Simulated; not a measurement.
# La, PBE0: a self-consistent calculation at fixed positions

Program: an electronic-structure code (development build), plane waves with its own PAW datasets. The cell is a known structure type with other elements put in, at an estimated volume. It was generated, and needn't be a real material.

## Input

Lengths are in Å, energies in eV and positions fractional. Keys for the starting density, mixing and convergence are left out.

```yaml
crystal:
  lattice:
    - [-2.050921, 2.050921, 2.050921]
    - [2.050921, -2.050921, 2.050921]
    - [2.050921, 2.050921, -2.050921]
  atoms:
    - { symbol: La, position: [0.0, 0.0, 0.0] }
kpoints:
  mp_grid: { grid: [4, 4, 4], shift: [0, 0, 0] }
magnetization:
  spin_polarized: false
scf:
  occupations: { method: gaussian, width: 0.0207 }
hamiltonian:
  pseudopotentials: { kind: paw }
  xc: pbe0
basis:
  ecutwfc: 420
```

## Result

The hybrid ran on the mesh above. Its free energy and density were then corrected to a 6×6×6 mesh, by adding the change that a PBE run showed between the two meshes.

- Free energy: -6253.1276 eV per cell, -6253.1276 eV per atom (its zero depends on the PAW datasets)
- Valence electrons: 11
- k-points at the start of the run: 8
- Spin: not polarised

Electrons near each atom are the smooth valence density's integral over a sphere (radii in Å: La 1.40). The spheres may overlap, only waves up to 11 Å⁻¹ are summed, and the values aren't ionic charges.

| Atom | Electrons |
|---|---|
| La 1 | 8.27 |

Long-wave Fourier components of the smooth valence density, as its integral over the cell times exp(-iG·r), in electrons:

| h k l | d, Å | Re | Im |
|---|---|---|---|
| 0 0 1 | 2.900 | 3.67 | 0.00 |
| 0 1 0 | 2.900 | 3.67 | 0.00 |
| 0 1 -1 | 2.900 | 3.67 | 0.00 |
| 1 0 0 | 2.900 | 3.67 | 0.00 |
| 1 0 -1 | 2.900 | 3.67 | 0.00 |
| 1 -1 0 | 2.900 | 3.67 | 0.00 |
| 1 1 -1 | 2.051 | 1.60 | 0.00 |
| 1 -1 1 | 2.051 | 1.60 | 0.00 |
| 1 -1 -1 | 2.051 | 1.60 | 0.00 |
| 0 1 1 | 1.675 | 0.49 | 0.00 |
| 0 1 -2 | 1.675 | 0.49 | 0.00 |
| 0 2 -1 | 1.675 | 0.49 | 0.00 |
| 1 0 1 | 1.675 | 0.49 | 0.00 |
| 1 0 -2 | 1.675 | 0.49 | 0.00 |

A later search on this cell and these settings reached a state 57 meV per atom lower, so the state above isn't the ground state.
